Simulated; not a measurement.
# ReZnSr2O6, r2SCAN +U: a self-consistent calculation at fixed positions

Program: an electronic-structure code (development build), plane waves with its own PAW datasets. The cell is a known structure type with other elements put in, at an estimated volume. It was generated, and needn't be a real material.

## Input

Lengths are in Å, energies in eV and positions fractional. Keys for the starting density, mixing and convergence are left out.

```yaml
crystal:
  lattice:
    - [0.0, 4.02766657, 4.02766657]
    - [4.02766657, 0.0, 4.02766657]
    - [4.02766657, 4.02766657, 0.0]
  symmetry: { detect: false, time_reversal: true }
  atoms:
    - { symbol: Re, position: [0.0, 0.0, 0.0], spin: 1.0 }
    - { symbol: Zn, position: [0.5, 0.5, 0.5] }
    - { symbol: Sr, position: [0.25, 0.25, 0.25] }
    - { symbol: Sr, position: [0.75, 0.75, 0.75] }
    - { symbol: O, position: [0.763179681, 0.236820319, 0.236820319] }
    - { symbol: O, position: [0.236820319, 0.763179681, 0.763179681] }
    - { symbol: O, position: [0.236820319, 0.763179681, 0.236820319] }
    - { symbol: O, position: [0.763179681, 0.236820319, 0.763179681] }
    - { symbol: O, position: [0.236820319, 0.236820319, 0.763179681] }
    - { symbol: O, position: [0.763179681, 0.763179681, 0.236820319] }
kpoints:
  mp_grid: { grid: [4, 4, 4], shift: [0.0, 0.0, 0.0] }
magnetization:
  spin_polarized: true
scf:
  occupations: { method: gaussian, width: 0.0414 }
hamiltonian:
  pseudopotentials: { kind: paw }
  xc: r2scan
  hubbard:
    projectors: all-electron-ortho-atomic
    sites: [{ species: Re, l: d, u_eff: 1.14 }]
basis:
  ecutwfc: 500
```

## Result

- Free energy: -24735.0812 eV per cell, -2473.5081 eV per atom (its zero depends on the PAW datasets)
- Energy extrapolated to zero smearing: -24735.0812 eV per cell
- Valence electrons: 83
- k-points at the start of the run: 36
- Spin: collinear
- Total spin moment of the cell: about 1.0 μB

Electrons near each atom are the smooth valence density's integral over a sphere (radii in Å: Re 1.40, Zn 1.40, Sr 1.40, O 0.95). The spheres may overlap, only waves up to 11 Å⁻¹ are summed, and the values aren't ionic charges. The spin moments are the program's own, from other spheres that don't overlap.

| Atom | Electrons | Spin moment, μB |
|---|---|---|
| Re 1 | 14.75 | 0.46 |
| Zn 2 | 11.39 | 0.00 |
| Sr 3 | 7.95 | 0.01 |
| Sr 4 | 7.95 | 0.01 |
| O 5 | 5.77 | 0.02 |
| O 6 | 5.77 | 0.02 |
| O 7 | 5.77 | 0.02 |
| O 8 | 5.77 | 0.02 |
| O 9 | 5.77 | 0.02 |
| O 10 | 5.77 | 0.02 |

Eigenvalues of the Hubbard occupation matrices (spin up; spin down):

- Re 1 5d: 0.43 0.43 0.47 0.47 0.92; 0.34 0.39 0.39 0.42 0.42

Long-wave Fourier components of the smooth valence density, as its integral over the cell times exp(-iG·r), in electrons:

| h k l | d, Å | Re | Im |
|---|---|---|---|
| 0 0 1 | 4.651 | 3.74 | 0.00 |
| 0 1 0 | 4.651 | 3.75 | 0.00 |
| 1 0 0 | 4.651 | 3.75 | 0.00 |
| 1 1 1 | 4.651 | 3.75 | 0.00 |
| 0 1 1 | 4.028 | 18.0 | 0.00 |
| 1 0 1 | 4.028 | 18.0 | 0.00 |
| 1 1 0 | 4.028 | 18.0 | 0.00 |
| 0 1 -1 | 2.848 | 15.8 | 0.00 |
| 1 0 -1 | 2.848 | 15.8 | 0.00 |
| 1 1 2 | 2.848 | 15.8 | 0.00 |
| 1 2 1 | 2.848 | 15.9 | 0.00 |
| 1 -1 0 | 2.848 | 15.9 | 0.00 |
| 2 1 1 | 2.848 | 15.9 | 0.00 |
| 1 1 -1 | 2.429 | -1.93 | 0.00 |

This state isn't known to be the ground state.
